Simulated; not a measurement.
# Ir5Ce, PBE: a self-consistent calculation at fixed positions

Program: an electronic-structure code (development build), plane waves with its own PAW datasets. The cell is strained, with displaced atoms. It was generated, and needn't be a real material.

## Input

Lengths are in Å, energies in eV and positions fractional. Keys for the starting density, mixing and convergence are left out.

```yaml
crystal:
  lattice:
    - [5.320895, 0.103979, 0.085847]
    - [-2.570399, 4.461697, -0.178347]
    - [0.070342, -0.128131, 4.285981]
  atoms:
    - { symbol: Ir, position: [0.320191, 0.669615, 0.032313] }
    - { symbol: Ir, position: [0.624591, 0.324481, 0.029666] }
    - { symbol: Ce, position: [0.952316, 0.997393, 0.047831] }
    - { symbol: Ir, position: [0.506946, 0.979513, 0.496841] }
    - { symbol: Ir, position: [0.502816, 0.518381, 0.479301] }
    - { symbol: Ir, position: [0.008514, 0.545814, 0.588823] }
kpoints:
  mp_grid: { grid: [4, 4, 4], shift: [0.0, 0.0, 0.5] }
magnetization:
  spin_polarized: false
scf:
  occupations: { method: fermi_dirac }
  lower_state_search: "off"
hamiltonian:
  pseudopotentials: { kind: paw }
  xc: pbe
basis:
  ecutwfc: 420
```

## Result

- Free energy: -66252.3168 eV per cell, -11042.0528 eV per atom (its zero depends on the PAW datasets)
- Energy extrapolated to zero smearing: -66252.1970 eV per cell
- Valence electrons: 97
- k-points at the start of the run: 32
- Spin: not polarised

Electrons near each atom are the smooth valence density's integral over a sphere (radii in Å: Ir 1.40, Ce 1.40). The spheres may overlap, only waves up to 11 Å⁻¹ are summed, and the values aren't ionic charges.

| Atom | Electrons |
|---|---|
| Ir 1 | 16.44 |
| Ir 2 | 16.29 |
| Ce 3 | 9.42 |
| Ir 4 | 16.47 |
| Ir 5 | 16.50 |
| Ir 6 | 16.22 |

Long-wave Fourier components of the smooth valence density, as its integral over the cell times exp(-iG·r), in electrons:

| h k l | d, Å | Re | Im |
|---|---|---|---|
| 1 0 0 | 4.662 | -21.2 | -0.23 |
| 0 1 0 | 4.505 | -17.5 | 6.89 |
| 1 -1 0 | 4.498 | -17.3 | 0.78 |
| 0 0 1 | 4.278 | -4.27 | -2.26 |
| 0 1 -1 | 3.201 | 4.89 | -1.44 |
| 1 -1 1 | 3.196 | 5.79 | -7.05 |
| 1 0 -1 | 3.154 | 4.52 | -8.72 |
| 1 0 1 | 3.150 | 5.00 | 7.23 |
| 0 1 1 | 3.012 | 2.02 | -8.49 |
| 1 -1 -1 | 3.012 | 1.95 | 4.89 |
| 1 1 0 | 2.662 | 11.9 | 5.41 |
| 2 -1 0 | 2.658 | 10.3 | 3.36 |
| 1 -2 0 | 2.570 | 10.7 | 8.01 |
| 2 0 0 | 2.331 | 19.2 | -1.90 |

This state isn't known to be the ground state.
